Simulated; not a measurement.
# Ag4Cd4, r2SCAN with spin-orbit coupling: a self-consistent calculation at fixed positions

Program: an electronic-structure code (development build), plane waves with its own PAW datasets. The cell is a known structure type with other elements put in, at an estimated volume. It was generated, and needn't be a real material.

## Input

Lengths are in Å, energies in eV and positions fractional. Keys for the starting density, mixing and convergence are left out.

```yaml
crystal:
  lattice:
    - [5.502434, 0.0, 0.0]
    - [0.0, 5.502434, 0.0]
    - [0.0, 0.0, 5.502434]
  atoms:
    - { symbol: Ag, position: [0.15, 0.15, 0.15] }
    - { symbol: Ag, position: [0.35, 0.85, 0.65] }
    - { symbol: Ag, position: [0.65, 0.35, 0.85] }
    - { symbol: Ag, position: [0.85, 0.65, 0.35] }
    - { symbol: Cd, position: [0.844, 0.844, 0.844] }
    - { symbol: Cd, position: [0.656, 0.156, 0.344] }
    - { symbol: Cd, position: [0.344, 0.656, 0.156] }
    - { symbol: Cd, position: [0.156, 0.344, 0.656] }
kpoints:
  mp_grid: { grid: [3, 3, 3], shift: [0.5, 0.5, 0.5] }
magnetization:
  noncollinear: true
  spin_orbit: true
scf:
  occupations: { method: fermi_dirac }
hamiltonian:
  pseudopotentials: { kind: paw_fr }
  xc: r2scan
basis:
  ecutwfc: 500
```

## Result

- Free energy: -63425.7310 eV per cell, -7928.2164 eV per atom (its zero depends on the PAW datasets)
- Energy extrapolated to zero smearing: -63425.7085 eV per cell
- Valence electrons: 156
- k-points at the start of the run: 4
- Spin: spinor wavefunctions, with every site's spin moment under 0.01 μB

Electrons near each atom are the smooth valence density's integral over a sphere (radii in Å: Ag 1.40, Cd 1.40). The spheres may overlap, only waves up to 11 Å⁻¹ are summed, and the values aren't ionic charges.

| Atom | Electrons |
|---|---|
| Ag 1 | 18.01 |
| Ag 2 | 18.01 |
| Ag 3 | 18.01 |
| Ag 4 | 18.01 |
| Cd 5 | 18.70 |
| Cd 6 | 18.70 |
| Cd 7 | 18.70 |
| Cd 8 | 18.70 |

Long-wave Fourier components of the smooth valence density, as the integral over the cell of the density times exp(-iG·r), in electrons:

| h k l | d, Å | Re | Im |
|---|---|---|---|
| 0 1 1 | 3.891 | 0.00 | 0.70 |
| 0 1 -1 | 3.891 | 0.00 | 0.70 |
| 1 0 1 | 3.891 | 0.00 | 0.70 |
| 1 0 -1 | 3.891 | 0.00 | -0.70 |
| 1 1 0 | 3.891 | 0.00 | 0.70 |
| 1 -1 0 | 3.891 | 0.00 | 0.70 |
| 1 1 1 | 3.177 | 20.3 | -4.14 |
| 1 1 -1 | 3.177 | 20.3 | 4.14 |
| 1 -1 1 | 3.177 | 20.3 | 4.14 |
| 1 -1 -1 | 3.177 | 20.3 | -4.14 |
| 0 0 2 | 2.751 | -33.8 | 0.00 |
| 0 2 0 | 2.751 | -33.8 | 0.00 |
| 2 0 0 | 2.751 | -33.8 | 0.00 |
| 0 1 2 | 2.461 | 0.00 | -0.10 |

This state isn't known to be the ground state.
